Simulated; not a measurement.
# O2Tb2Te, PBE: a self-consistent calculation at fixed positions

Program: an electronic-structure code (development build), plane waves with its own PAW datasets. The cell is a known structure type with other elements put in, at an estimated volume. It was generated, and needn't be a real material.

## Input

Lengths are in Å, energies in eV and positions fractional. Keys for the starting density, mixing and convergence are left out.

```yaml
crystal:
  lattice:
    - [0.0, 4.004861, 0.0]
    - [4.004861, 0.0, 0.0]
    - [2.00243, 2.00243, -6.337883]
  atoms:
    - { symbol: O, position: [0.25, 0.75, 0.5] }
    - { symbol: O, position: [0.75, 0.25, 0.5] }
    - { symbol: Tb, position: [0.33996, 0.33996, 0.32008] }
    - { symbol: Tb, position: [0.66004, 0.66004, 0.67992] }
    - { symbol: Te, position: [0.0, 0.0, 0.0] }
kpoints:
  mp_grid: { grid: [5, 5, 3], shift: [0.0, 0.0, 0.5] }
magnetization:
  spin_polarized: false
scf:
  occupations: { method: fermi_dirac }
  lower_state_search: "off"
hamiltonian:
  pseudopotentials: { kind: paw }
  xc: pbe
basis:
  ecutwfc: 420
```

## Result

- Free energy: -28000.6489 eV per cell, -5600.1298 eV per atom (its zero depends on the PAW datasets)
- Energy extrapolated to zero smearing: -27999.8747 eV per cell
- Valence electrons: 66
- k-points at the start of the run: 24
- Spin: not polarised

Electrons near each atom are the smooth valence density's integral over a sphere (radii in Å: O 0.95, Tb 1.40, Te 1.40). The spheres may overlap, only waves up to 11 Å⁻¹ are summed, and the values aren't ionic charges.

| Atom | Electrons |
|---|---|
| O 1 | 5.67 |
| O 2 | 5.67 |
| Tb 3 | 16.89 |
| Tb 4 | 16.89 |
| Te 5 | 14.12 |

Long-wave Fourier components of the smooth valence density, as its integral over the cell times exp(-iG·r), in electrons:

| h k l | d, Å | Re | Im |
|---|---|---|---|
| 0 0 1 | 6.338 | -11.6 | 0.00 |
| 0 1 0 | 3.819 | -3.21 | 0.00 |
| 0 1 1 | 3.819 | -3.21 | 0.00 |
| 1 0 0 | 3.819 | -3.21 | 0.00 |
| 1 0 1 | 3.819 | -3.21 | 0.00 |
| 0 0 2 | 3.169 | 3.79 | 0.00 |
| 0 1 2 | 2.907 | 31.7 | 0.00 |
| 1 0 2 | 2.907 | 31.7 | 0.00 |
| 0 1 -1 | 2.907 | 31.7 | 0.00 |
| 1 0 -1 | 2.907 | 31.7 | 0.00 |
| 1 1 1 | 2.832 | 22.3 | 0.00 |
| 1 -1 0 | 2.832 | 22.3 | 0.00 |
| 1 1 0 | 2.586 | 7.46 | 0.00 |
| 1 1 2 | 2.586 | 7.46 | 0.00 |

This state isn't known to be the ground state.
